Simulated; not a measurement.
# Ta2O7SrLi2, a composed functional: a self-consistent calculation at fixed positions

Program: an electronic-structure code (development build), plane waves with its own PAW datasets. The cell is a slab in vacuum. It was generated, and needn't be a real material.

## Input

Lengths are in Å, energies in eV and positions fractional. Keys for the starting density, mixing and convergence are left out.

```yaml
crystal:
  lattice:
    - [9.72078, 0.0, 0.0]
    - [0.93056, -3.957725, 0.0]
    - [0.0, 0.0, 20.46018911]
  atoms:
    - { symbol: Ta, position: [0.222608, 0.431558, 0.42247972] }
    - { symbol: Ta, position: [0.788735, 0.578679, 0.45743661] }
    - { symbol: O, position: [0.511894, 0.266971, 0.58138605] }
    - { symbol: O, position: [0.587064, 0.713007, 0.47198754] }
    - { symbol: O, position: [0.816374, 0.060649, 0.46768371] }
    - { symbol: O, position: [0.8774, 0.523886, 0.54915415] }
    - { symbol: O, position: [0.216422, 0.90752, 0.41544093] }
    - { symbol: O, position: [0.260765, 0.391903, 0.51144772] }
    - { symbol: Sr, position: [0.026379, 0.99015, 0.52365494] }
    - { symbol: O, position: [0.015095, 0.522767, 0.44135595] }
    - { symbol: Li, position: [0.539153, 0.280425, 0.47500942] }
    - { symbol: Li, position: [0.570623, 0.716244, 0.58455907] }
kpoints:
  mp_grid: { grid: [2, 5, 1], shift: [0.5, 0.0, 0.0] }
magnetization:
  spin_polarized: false
scf:
  occupations: { method: fermi_dirac }
  lower_state_search: "off"
hamiltonian:
  pseudopotentials: { kind: paw }
  xc: { exchange: b88, correlation: pbe }
efield:
  axis: 3
  dipole_correction: true
basis:
  ecutwfc: 420
```

## Result

- Free energy: -27889.7407 eV per cell, -2324.1451 eV per atom (its zero depends on the PAW datasets)
- Energy extrapolated to zero smearing: -27889.6061 eV per cell
- Valence electrons: 84
- k-points at the start of the run: 5
- Spin: not polarised

Electrons near each atom are the smooth valence density's integral over a sphere (radii in Å: Ta 1.40, O 0.95, Sr 1.40, Li 1.40). The spheres may overlap, only waves up to 11 Å⁻¹ are summed, and the values aren't ionic charges.

| Atom | Electrons |
|---|---|
| Ta 1 | 11.64 |
| Ta 2 | 11.38 |
| O 3 | 5.40 |
| O 4 | 5.64 |
| O 5 | 5.73 |
| O 6 | 5.59 |
| O 7 | 5.71 |
| O 8 | 5.59 |
| Sr 9 | 8.13 |
| O 10 | 5.69 |
| Li 11 | 2.92 |
| Li 12 | 2.67 |

Long-wave Fourier components of the smooth valence density, as its integral over the cell times exp(-iG·r), in electrons:

| h k l | d, Å | Re | Im |
|---|---|---|---|
| 0 0 1 | 20.460 | -78.0 | -9.00 |
| 0 0 2 | 10.230 | 61.9 | 15.8 |
| 1 0 0 | 9.463 | 10.8 | 0.99 |
| 1 0 1 | 8.589 | -15.8 | -7.53 |
| 1 0 -1 | 8.589 | -5.35 | 3.10 |
| 1 0 2 | 6.947 | 18.0 | 14.1 |
| 1 0 -2 | 6.947 | 1.90 | -3.49 |
| 0 0 3 | 6.820 | -40.1 | -19.1 |
| 1 0 3 | 5.533 | -15.8 | -17.8 |
| 1 0 -3 | 5.533 | -1.57 | 0.52 |
| 0 0 4 | 5.115 | 18.2 | 18.9 |
| 2 0 0 | 4.731 | -7.38 | -2.38 |
| 2 0 1 | 4.610 | 4.39 | 12.3 |
| 2 0 -1 | 4.610 | 8.89 | -8.88 |

This state isn't known to be the ground state.
